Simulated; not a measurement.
# K2OsBr6, a composed functional: a self-consistent calculation at fixed positions

Program: an electronic-structure code (development build), plane waves with its own PAW datasets. The cell matches entry 1011312 of the Crystallography Open Database, at 1.032 times its volume per atom.

## Input

Lengths are in Å, energies in eV and positions fractional. Keys for the starting density, mixing and convergence are left out.

```yaml
crystal:
  lattice:
    - [0.0, 5.203898, 5.203898]
    - [5.203898, 0.0, 5.203898]
    - [5.203898, 5.203898, 0.0]
  atoms:
    - { symbol: K, position: [0.25, 0.25, 0.25] }
    - { symbol: K, position: [0.75, 0.75, 0.75] }
    - { symbol: Os, position: [0.0, 0.0, 0.0] }
    - { symbol: Br, position: [0.756, 0.244, 0.244] }
    - { symbol: Br, position: [0.244, 0.756, 0.244] }
    - { symbol: Br, position: [0.244, 0.756, 0.756] }
    - { symbol: Br, position: [0.756, 0.244, 0.756] }
    - { symbol: Br, position: [0.244, 0.244, 0.756] }
    - { symbol: Br, position: [0.756, 0.756, 0.244] }
kpoints:
  mp_grid: { grid: [2, 2, 2], shift: [0, 0, 0] }
magnetization:
  spin_polarized: false
scf:
  occupations: { method: fermi_dirac, width: 0.036 }
hamiltonian:
  pseudopotentials: { kind: paw }
  xc:
    exchange: pbe
    correlation: pbe
    exx: [{ coeff: 0.377, omega: 0.933 }, { coeff: 0.031 }]
basis:
  ecutwfc: 420
```

## Result

The hybrid ran on the mesh above. Its free energy and density were then corrected to a 3×3×3 mesh, by adding the change that a PBE run showed between the two meshes.

- Free energy: -31183.7120 eV per cell, -3464.8569 eV per atom (its zero depends on the PAW datasets)
- Valence electrons: 76
- k-points at the start of the run: 3
- Spin: not polarised

Electrons near each atom are the smooth valence density's integral over a sphere (radii in Å: K 1.40, Os 1.40, Br 1.40). The spheres may overlap, only waves up to 11 Å⁻¹ are summed, and the values aren't ionic charges.

| Atom | Electrons |
|---|---|
| K 1 | 7.79 |
| K 2 | 7.79 |
| Os 3 | 14.59 |
| Br 4 | 6.08 |
| Br 5 | 6.08 |
| Br 6 | 6.08 |
| Br 7 | 6.08 |
| Br 8 | 6.08 |
| Br 9 | 6.08 |

Long-wave Fourier components of the smooth valence density, as its integral over the cell times exp(-iG·r), in electrons:

| h k l | d, Å | Re | Im |
|---|---|---|---|
| 0 0 1 | 6.009 | 14.9 | 0.00 |
| 0 1 0 | 6.009 | 14.9 | 0.00 |
| 1 0 0 | 6.009 | 14.9 | 0.00 |
| 1 1 1 | 6.009 | 14.9 | 0.00 |
| 0 1 1 | 5.204 | 9.32 | 0.00 |
| 1 0 1 | 5.204 | 9.32 | 0.00 |
| 1 1 0 | 5.204 | 9.32 | 0.00 |
| 0 1 -1 | 3.680 | 14.6 | 0.00 |
| 1 0 -1 | 3.680 | 14.6 | 0.00 |
| 1 1 2 | 3.680 | 14.6 | 0.00 |
| 1 2 1 | 3.680 | 14.6 | 0.00 |
| 1 -1 0 | 3.680 | 14.6 | 0.00 |
| 2 1 1 | 3.680 | 14.6 | 0.00 |
| 0 1 2 | 3.138 | 9.16 | 0.00 |

This state isn't known to be the ground state.
